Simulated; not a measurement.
# Br2N2Hf2, PBE: a self-consistent calculation at fixed positions

Program: an electronic-structure code (development build), plane waves with its own PAW datasets. The cell matches entry 1532008 of the Crystallography Open Database, at 1.039 times its volume per atom.

## Input

Lengths are in Å, energies in eV and positions fractional. Keys for the starting density, mixing and convergence are left out.

```yaml
crystal:
  lattice:
    - [4.168997, 0.0, 0.0]
    - [0.0, 3.606311, 0.0]
    - [0.0, 0.0, 8.754235]
  atoms:
    - { symbol: Br, position: [0.25, 0.25, 0.3393] }
    - { symbol: Br, position: [0.75, 0.75, 0.6607] }
    - { symbol: "N", position: [0.25, 0.25, 0.959] }
    - { symbol: "N", position: [0.75, 0.75, 0.041] }
    - { symbol: Hf, position: [0.25, 0.75, 0.1] }
    - { symbol: Hf, position: [0.75, 0.25, 0.9] }
kpoints:
  mp_grid: { grid: [4, 5, 2], shift: [0.5, 0.5, 0.5] }
magnetization:
  spin_polarized: false
scf:
  occupations: { method: methfessel_paxton, width: 0.0217 }
  lower_state_search: "off"
hamiltonian:
  pseudopotentials: { kind: paw }
  xc: pbe
basis:
  ecutwfc: 420
```

## Result

- Free energy: -37786.9591 eV per cell, -6297.8265 eV per atom (its zero depends on the PAW datasets)
- Energy extrapolated to zero smearing: -37786.9591 eV per cell
- Valence electrons: 76
- k-points at the start of the run: 6
- Spin: not polarised

Electrons near each atom are the smooth valence density's integral over a sphere (radii in Å: Br 1.40, N 1.02, Hf 1.40). The spheres may overlap, only waves up to 11 Å⁻¹ are summed, and the values aren't ionic charges.

| Atom | Electrons |
|---|---|
| Br 1 | 6.11 |
| Br 2 | 6.11 |
| N 3 | 5.02 |
| N 4 | 5.02 |
| Hf 5 | 24.14 |
| Hf 6 | 24.14 |

Long-wave Fourier components of the smooth valence density, as its integral over the cell times exp(-iG·r), in electrons:

| h k l | d, Å | Re | Im |
|---|---|---|---|
| 0 0 1 | 8.754 | 42.2 | 0.00 |
| 0 0 2 | 4.377 | 16.4 | 0.00 |
| 1 0 1 | 3.764 | -27.7 | 0.00 |
| 1 0 -1 | 3.764 | 27.7 | 0.00 |
| 0 1 1 | 3.334 | 17.7 | 0.00 |
| 0 1 -1 | 3.334 | -17.7 | 0.00 |
| 1 0 2 | 3.019 | -24.5 | 0.00 |
| 1 0 -2 | 3.019 | 24.5 | 0.00 |
| 0 0 3 | 2.918 | -0.03 | 0.00 |
| 0 1 2 | 2.783 | 39.0 | 0.00 |
| 0 1 -2 | 2.783 | -39.0 | 0.00 |
| 1 1 0 | 2.728 | 21.3 | 0.00 |
| 1 -1 0 | 2.728 | -21.3 | 0.00 |
| 1 1 1 | 2.604 | 21.6 | 0.00 |

This state isn't known to be the ground state.
